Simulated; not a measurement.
# Be15O16, PBE +U: a self-consistent calculation at fixed positions

Program: an electronic-structure code (development build), plane waves with its own PAW datasets. The cell is a crystal's, with a point defect. It was generated, and needn't be a real material.

## Input

Lengths are in Å, energies in eV and positions fractional. Keys for the starting density, mixing and convergence are left out.

```yaml
crystal:
  lattice:
    - [5.4234068, 0.0, 0.0]
    - [-2.7117034, 4.69680806, 0.0]
    - [0.0, 0.0, 8.75880198]
  atoms:
    - { symbol: Be, position: [0.166666667, 0.833333333, 0.5] }
    - { symbol: Be, position: [0.166666667, 0.333333333, 0.0] }
    - { symbol: Be, position: [0.166666667, 0.333333333, 0.5] }
    - { symbol: Be, position: [0.666666667, 0.833333333, 0.0] }
    - { symbol: Be, position: [0.666666667, 0.833333333, 0.5] }
    - { symbol: Be, position: [0.666666667, 0.333333333, 0.0] }
    - { symbol: Be, position: [0.666666667, 0.333333333, 0.5] }
    - { symbol: Be, position: [0.333333333, 0.666666667, 0.25] }
    - { symbol: Be, position: [0.333333333, 0.666666667, 0.75] }
    - { symbol: Be, position: [0.333333333, 0.166666667, 0.25] }
    - { symbol: Be, position: [0.333333333, 0.166666667, 0.75] }
    - { symbol: Be, position: [0.833333333, 0.666666667, 0.25] }
    - { symbol: Be, position: [0.833333333, 0.666666667, 0.75] }
    - { symbol: Be, position: [0.833333333, 0.166666667, 0.25] }
    - { symbol: Be, position: [0.833333333, 0.166666667, 0.75] }
    - { symbol: O, position: [0.166666667, 0.833333333, 0.187984284] }
    - { symbol: O, position: [0.166666667, 0.833333333, 0.6895] }
    - { symbol: O, position: [0.166666667, 0.333333333, 0.1895] }
    - { symbol: O, position: [0.166666667, 0.333333333, 0.6895] }
    - { symbol: O, position: [0.666666667, 0.833333333, 0.1895] }
    - { symbol: O, position: [0.666666667, 0.833333333, 0.6895] }
    - { symbol: O, position: [0.666666667, 0.333333333, 0.1895] }
    - { symbol: O, position: [0.666666667, 0.333333333, 0.6895] }
    - { symbol: O, position: [0.333333333, 0.666666667, 0.4395] }
    - { symbol: O, position: [0.33199465, 0.66800535, 0.939985942], spin: 1.0 }
    - { symbol: O, position: [0.333333333, 0.166666667, 0.4395] }
    - { symbol: O, position: [0.33199465, 0.1639893, 0.939985942] }
    - { symbol: O, position: [0.833333333, 0.666666667, 0.4395] }
    - { symbol: O, position: [0.8360107, 0.66800535, 0.939985942] }
    - { symbol: O, position: [0.833333333, 0.166666667, 0.4395] }
    - { symbol: O, position: [0.833333333, 0.166666667, 0.9395] }
kpoints:
  mp_grid: { grid: [4, 4, 2], shift: [0.0, 0.0, 0.0] }
magnetization:
  spin_polarized: true
scf:
  occupations: { method: fermi_dirac, width: 0.0467 }
hamiltonian:
  pseudopotentials: { kind: paw }
  xc: pbe
  hubbard:
    projectors: all-electron-ortho-atomic
    sites: [{ species: O, l: p, u_eff: 6.89 }]
basis:
  ecutwfc: 420
total_charge: -1
```

## Result

- Free energy: -10479.8259 eV per cell, -338.0589 eV per atom (its zero depends on the PAW datasets)
- Energy extrapolated to zero smearing: -10479.8259 eV per cell
- Valence electrons: 127
- k-points at the start of the run: 14
- Spin: collinear
- Total spin moment of the cell: about 1.0 μB

Electrons near each atom are the smooth valence density's integral over a sphere (radii in Å: Be 1.31, O 0.95). The spheres may overlap, only waves up to 11 Å⁻¹ are summed, and the values aren't ionic charges. The spin moments are the program's own, from other spheres that don't overlap.

| Atom | Electrons | Spin moment, μB |
|---|---|---|
| Be 1 | 4.33 | 0.00 |
| Be 2 | 4.25 | 0.00 |
| Be 3 | 4.33 | 0.00 |
| Be 4 | 4.25 | 0.00 |
| Be 5 | 4.33 | 0.00 |
| Be 6 | 4.31 | 0.00 |
| Be 7 | 4.34 | 0.00 |
| Be 8 | 4.34 | 0.00 |
| Be 9 | 4.27 | 0.00 |
| Be 10 | 4.32 | 0.00 |
| Be 11 | 4.32 | 0.00 |
| Be 12 | 4.32 | 0.00 |
| Be 13 | 4.32 | 0.00 |
| Be 14 | 4.32 | 0.00 |
| Be 15 | 4.32 | 0.00 |
| O 16 | 5.92 | 0.01 |
| O 17 | 6.01 | 0.00 |
| O 18 | 6.01 | 0.00 |
| O 19 | 6.01 | 0.00 |
| O 20 | 6.01 | 0.00 |
| O 21 | 6.01 | 0.00 |
| O 22 | 6.01 | 0.00 |
| O 23 | 6.01 | 0.00 |
| O 24 | 6.01 | 0.00 |
| O 25 | 5.62 | 0.66 |
| O 26 | 6.01 | 0.00 |
| O 27 | 5.91 | 0.05 |
| O 28 | 6.01 | 0.00 |
| O 29 | 5.91 | 0.05 |
| O 30 | 6.01 | 0.00 |
| O 31 | 6.01 | 0.00 |

Long-wave Fourier components of the smooth valence density, as its integral over the cell times exp(-iG·r), in electrons:

| h k l | d, Å | Re | Im |
|---|---|---|---|
| 0 0 1 | 8.759 | -1.39 | -0.15 |
| 1 -1 0 | 4.697 | 0.49 | 0.27 |
| 1 0 0 | 4.697 | -0.17 | 0.90 |
| 0 1 0 | 4.697 | -0.17 | -0.90 |
| 0 0 2 | 4.379 | -0.93 | -0.27 |
| 1 -1 1 | 4.139 | 0.58 | 0.32 |
| 1 -1 -1 | 4.139 | 0.37 | 0.20 |
| 1 0 1 | 4.139 | -0.25 | 0.89 |
| 1 0 -1 | 4.139 | 0.02 | 0.74 |
| 0 1 1 | 4.139 | 0.02 | -0.74 |
| 0 1 -1 | 4.139 | -0.25 | -0.89 |
| 1 -1 2 | 3.203 | 0.53 | 0.30 |
| 1 -1 -2 | 3.203 | 0.21 | 0.08 |
| 1 0 2 | 3.203 | -0.31 | 0.70 |

This state isn't known to be the ground state.
